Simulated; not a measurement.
# La2Pd2K2O6, r2SCAN: a self-consistent calculation at fixed positions

Program: an electronic-structure code (development build), plane waves with its own PAW datasets. The cell matches entry 4307584 of the Crystallography Open Database, at 1.038 times its volume per atom.

## Input

Lengths are in Å, energies in eV and positions fractional. Keys for the starting density, mixing and convergence are left out.

```yaml
crystal:
  lattice:
    - [6.79552141, 2.01690784, 0.0]
    - [6.79552141, -2.01690784, 0.0]
    - [2.03200427, 0.0, -7.25631195]
  atoms:
    - { symbol: La, position: [0.65026, 0.65026, 0.91728] }
    - { symbol: La, position: [0.34974, 0.34974, 0.08272] }
    - { symbol: Pd, position: [0.00608, 0.00608, 0.22541] }
    - { symbol: Pd, position: [0.99392, 0.99392, 0.77459] }
    - { symbol: K, position: [0.35744, 0.35744, 0.5652] }
    - { symbol: K, position: [0.64256, 0.64256, 0.4348] }
    - { symbol: O, position: [0.8345, 0.8345, 0.8642] }
    - { symbol: O, position: [0.1655, 0.1655, 0.1358] }
    - { symbol: O, position: [0.4941, 0.4941, 0.797] }
    - { symbol: O, position: [0.5059, 0.5059, 0.203] }
    - { symbol: O, position: [0.151, 0.151, 0.7138] }
    - { symbol: O, position: [0.849, 0.849, 0.2862] }
kpoints:
  mp_grid: { grid: [5, 5, 3], shift: [0.0, 0.0, 0.0] }
magnetization:
  spin_polarized: false
scf:
  occupations: { method: fermi_dirac }
  lower_state_search: "off"
hamiltonian:
  pseudopotentials: { kind: paw }
  xc: r2scan
basis:
  ecutwfc: 500
```

## Result

- Free energy: -33007.7910 eV per cell, -2750.6493 eV per atom (its zero depends on the PAW datasets)
- Energy extrapolated to zero smearing: -33007.7825 eV per cell
- Valence electrons: 112
- k-points at the start of the run: 24
- Spin: not polarised

Electrons near each atom are the smooth valence density's integral over a sphere (radii in Å: La 1.40, Pd 1.40, K 1.40, O 0.95). The spheres may overlap, only waves up to 11 Å⁻¹ are summed, and the values aren't ionic charges.

| Atom | Electrons |
|---|---|
| La 1 | 8.18 |
| La 2 | 8.18 |
| Pd 3 | 17.53 |
| Pd 4 | 17.53 |
| K 5 | 7.86 |
| K 6 | 7.86 |
| O 7 | 5.65 |
| O 8 | 5.65 |
| O 9 | 5.72 |
| O 10 | 5.72 |
| O 11 | 5.63 |
| O 12 | 5.63 |

Long-wave Fourier components of the smooth valence density, as its integral over the cell times exp(-iG·r), in electrons:

| h k l | d, Å | Re | Im |
|---|---|---|---|
| 0 0 1 | 7.256 | 14.5 | 0.00 |
| 1 1 0 | 6.544 | 25.8 | 0.00 |
| 1 1 1 | 5.681 | 5.54 | 0.00 |
| 1 1 -1 | 4.315 | 3.03 | 0.00 |
| 0 1 0 | 3.855 | 13.8 | 0.00 |
| 1 0 0 | 3.855 | 13.8 | 0.00 |
| 0 0 2 | 3.628 | -30.2 | 0.00 |
| 1 1 2 | 3.613 | -29.8 | 0.00 |
| 0 1 1 | 3.522 | 4.77 | 0.00 |
| 1 0 1 | 3.522 | 4.77 | 0.00 |
| 2 2 1 | 3.339 | 1.94 | 0.00 |
| 0 1 -1 | 3.297 | 4.00 | 0.00 |
| 1 0 -1 | 3.297 | 4.00 | 0.00 |
| 2 2 0 | 3.272 | 3.77 | 0.00 |

This state isn't known to be the ground state.
